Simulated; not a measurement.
# COH4, a composed functional: a self-consistent calculation at fixed positions

Program: an electronic-structure code (development build), plane waves with its own PAW datasets. The system is an isolated atom, molecule or cluster in a periodic box.

## Input

Lengths are in Å, energies in eV and positions fractional. Keys for the starting density, mixing and convergence are left out.

```yaml
crystal:
  lattice:
    - [11.781205, 0.0, 0.0]
    - [0.0, 11.52693, 0.0]
    - [0.0, 0.0, 12.470279]
  atoms:
    - { symbol: C, position: [0.482892553, 0.510089247, 0.475690178] }
    - { symbol: O, position: [0.58028902, 0.555910813, 0.522463592] }
    - { symbol: H, position: [0.45752372, 0.428969452, 0.522074346] }
    - { symbol: H, position: [0.50146377, 0.48479541, 0.396518876] }
    - { symbol: H, position: [0.41971098, 0.571030548, 0.474780826] }
    - { symbol: H, position: [0.570918709, 0.544977205, 0.603481124] }
kpoints:
  mp_grid: { grid: [1, 1, 1], shift: [0.0, 0.0, 0.0] }
magnetization:
  spin_polarized: false
scf:
  occupations: { method: fermi_dirac }
  lower_state_search: "off"
hamiltonian:
  pseudopotentials: { kind: paw }
  xc:
    exchange: { pbe: { weight: 1.0, kappa: 0.709, mu: 0.1067 } }
    correlation: lda
basis:
  ecutwfc: 420
```

## Result

- Free energy: -879.7764 eV per cell, -146.6294 eV per atom (its zero depends on the PAW datasets)
- Energy extrapolated to zero smearing: -879.7764 eV per cell
- Valence electrons: 14
- k-points at the start of the run: 1
- Spin: not polarised

Electrons near each atom are the smooth valence density's integral over a sphere (radii in Å: C 1.06, O 0.95, H 0.66). The spheres may overlap, only waves up to 11 Å⁻¹ are summed, and the values aren't ionic charges.

| Atom | Electrons |
|---|---|
| C 1 | 4.90 |
| O 2 | 5.94 |
| H 3 | 0.83 |
| H 4 | 0.93 |
| H 5 | 0.98 |
| H 6 | 0.92 |

Long-wave Fourier components of the smooth valence density, as its integral over the cell times exp(-iG·r), in electrons:

| h k l | d, Å | Re | Im |
|---|---|---|---|
| 0 0 1 | 12.470 | -13.2 | 0.14 |
| 1 0 0 | 11.781 | -12.6 | 2.23 |
| 0 1 0 | 11.527 | -13.0 | 2.50 |
| 1 0 1 | 8.564 | 11.1 | -2.13 |
| 1 0 -1 | 8.564 | 12.5 | -2.11 |
| 0 1 1 | 8.465 | 11.9 | -2.47 |
| 0 1 -1 | 8.465 | 12.5 | -2.32 |
| 1 1 0 | 8.239 | 10.6 | -4.16 |
| 1 -1 0 | 8.239 | 12.6 | 0.07 |
| 1 1 1 | 6.874 | -9.09 | 3.69 |
| 1 1 -1 | 6.874 | -10.9 | 4.24 |
| 1 -1 1 | 6.874 | -11.6 | 0.10 |
| 1 -1 -1 | 6.874 | -12.3 | -0.29 |
| 0 0 2 | 6.235 | 11.1 | -0.36 |

This state isn't known to be the ground state.
